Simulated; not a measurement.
# V2NbO3, r2SCAN with spin-orbit coupling: a self-consistent calculation at fixed positions

Program: an electronic-structure code (development build), plane waves with its own PAW datasets. The cell is a known structure type with other elements put in, at an estimated volume. It was generated, and needn't be a real material.

## Input

Lengths are in Å, energies in eV and positions fractional. Keys for the starting density, mixing and convergence are left out.

```yaml
crystal:
  lattice:
    - [2.690504, 4.660088, 0.0]
    - [-2.690504, 4.660088, 0.0]
    - [0.0, 0.0, 3.618351]
  atoms:
    - { symbol: V, position: [0.3333, 0.3334, 0.5], spin: 2, spin_axis: [-0.91531, 0.27945, 0.29003] }
    - { symbol: V, position: [0.6666, 0.6667, 0.5], spin: 2, spin_axis: [-0.91531, 0.27945, 0.29003] }
    - { symbol: Nb, position: [0.0, 0.0, 0.0], spin: 1, spin_axis: [-0.91531, 0.27945, 0.29003] }
    - { symbol: O, position: [0.5, 0.5, 0.0] }
    - { symbol: O, position: [0.5, 0.0, 0.0] }
    - { symbol: O, position: [0.0, 0.5, 0.0] }
kpoints:
  mp_grid: { grid: [4, 4, 5], shift: [0.0, 0.0, 0.0] }
magnetization:
  noncollinear: true
  spin_orbit: true
scf:
  occupations: { method: fermi_dirac }
hamiltonian:
  pseudopotentials: { kind: paw_fr }
  xc: r2scan
basis:
  ecutwfc: 500
```

## Result

- Free energy: -12093.9602 eV per cell, -2015.6600 eV per atom (its zero depends on the PAW datasets)
- Energy extrapolated to zero smearing: -12093.9120 eV per cell
- Valence electrons: 57
- k-points at the start of the run: 80
- Spin: spinor wavefunctions
- Total spin moment of the cell: about (-1.7, 0.5, 0.6) μB

Electrons near each atom are the smooth valence density's integral over a sphere (radii in Å: V 1.40, Nb 1.40, O 0.95). The spheres may overlap, only waves up to 11 Å⁻¹ are summed, and the values aren't ionic charges. The spin moments are the program's own, under a smooth weight round each atom that overlaps its neighbours', so an atom can show some of a neighbour's spin and they needn't add up to the total.

| Atom | Electrons | Spin moment (x, y, z), μB |
|---|---|---|
| V 1 | 11.59 | -1.99, 0.61, 0.63 |
| V 2 | 11.59 | 1.94, -0.59, -0.61 |
| Nb 3 | 10.72 | -1.06, 0.32, 0.34 |
| O 4 | 5.55 | -0.01, 0.00, 0.00 |
| O 5 | 5.55 | -0.01, 0.00, 0.00 |
| O 6 | 5.55 | -0.01, 0.00, 0.00 |

Long-wave Fourier components of the smooth valence density, as its integral over the cell times exp(-iG·r), in electrons:

| h k l | d, Å | Re | Im |
|---|---|---|---|
| 0 1 0 | 4.660 | -6.26 | 0.01 |
| 1 0 0 | 4.660 | -6.26 | 0.00 |
| 1 1 0 | 4.660 | -6.26 | -0.01 |
| 0 0 1 | 3.618 | 4.04 | 0.00 |
| 0 1 1 | 2.858 | 9.82 | 0.00 |
| 0 1 -1 | 2.858 | 9.82 | 0.00 |
| 1 0 1 | 2.858 | 9.82 | 0.00 |
| 1 0 -1 | 2.858 | 9.82 | 0.00 |
| 1 1 1 | 2.858 | 9.81 | 0.00 |
| 1 1 -1 | 2.858 | 9.82 | 0.00 |
| 1 -1 0 | 2.691 | 17.1 | 0.01 |
| 1 2 0 | 2.691 | 17.1 | 0.00 |
| 2 1 0 | 2.691 | 17.1 | 0.00 |
| 0 2 0 | 2.330 | 9.14 | 0.04 |

This state isn't known to be the ground state.
